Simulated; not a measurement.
# Cu2I4Ga2, r2SCAN: a self-consistent calculation at fixed positions

Program: an electronic-structure code (development build), plane waves with its own PAW datasets. The cell is a known structure type with other elements put in, at an estimated volume. It was generated, and needn't be a real material.

## Input

Lengths are in Å, energies in eV and positions fractional. Keys for the starting density, mixing and convergence are left out.

```yaml
crystal:
  lattice:
    - [0.0, 6.446135, 0.0]
    - [6.446135, 0.0, 0.0]
    - [3.223068, 3.223068, -6.404194]
  atoms:
    - { symbol: Cu, position: [0.0, 0.0, 0.0] }
    - { symbol: Cu, position: [0.75, 0.25, 0.5] }
    - { symbol: I, position: [0.375, 0.375, 0.75] }
    - { symbol: I, position: [0.625, 0.125, 0.25] }
    - { symbol: I, position: [0.875, 0.875, 0.75] }
    - { symbol: I, position: [0.125, 0.625, 0.25] }
    - { symbol: Ga, position: [0.5, 0.5, 0.0] }
    - { symbol: Ga, position: [0.25, 0.75, 0.5] }
kpoints:
  mp_grid: { grid: [3, 3, 3], shift: [0.0, 0.0, 0.5] }
magnetization:
  spin_polarized: false
scf:
  occupations: { method: fermi_dirac }
  lower_state_search: "off"
hamiltonian:
  pseudopotentials: { kind: paw }
  xc: r2scan
basis:
  ecutwfc: 500
```

## Result

- Free energy: -50953.9893 eV per cell, -6369.2487 eV per atom (its zero depends on the PAW datasets)
- Energy extrapolated to zero smearing: -50953.9882 eV per cell
- Valence electrons: 132
- k-points at the start of the run: 6
- Spin: not polarised

Electrons near each atom are the smooth valence density's integral over a sphere (radii in Å: Cu 1.40, I 1.40, Ga 1.40). The spheres may overlap, only waves up to 11 Å⁻¹ are summed, and the values aren't ionic charges.

| Atom | Electrons |
|---|---|
| Cu 1 | 18.12 |
| Cu 2 | 18.12 |
| I 3 | 15.14 |
| I 4 | 15.14 |
| I 5 | 15.14 |
| I 6 | 15.14 |
| Ga 7 | 11.86 |
| Ga 8 | 11.86 |

Long-wave Fourier components of the smooth valence density, as its integral over the cell times exp(-iG·r), in electrons:

| h k l | d, Å | Re | Im |
|---|---|---|---|
| 0 1 0 | 5.758 | 6.00 | -6.00 |
| 1 0 0 | 5.758 | 6.00 | 6.00 |
| 0 1 1 | 5.758 | 6.00 | 6.00 |
| 1 0 1 | 5.758 | 6.00 | -6.00 |
| 1 1 0 | 3.714 | 51.7 | 47.4 |
| 1 1 2 | 3.714 | 51.7 | -47.4 |
| 1 -1 1 | 3.714 | 51.7 | 47.4 |
| 1 -1 -1 | 3.714 | 51.7 | -47.4 |
| 0 1 -1 | 3.559 | 5.67 | 5.67 |
| 0 1 2 | 3.559 | 5.67 | -5.67 |
| 1 0 2 | 3.559 | 5.67 | 5.67 |
| 1 0 -1 | 3.559 | 5.67 | -5.67 |
| 0 2 1 | 3.223 | 6.14 | 0.00 |
| 2 0 1 | 3.223 | 6.14 | 0.00 |

This state isn't known to be the ground state.
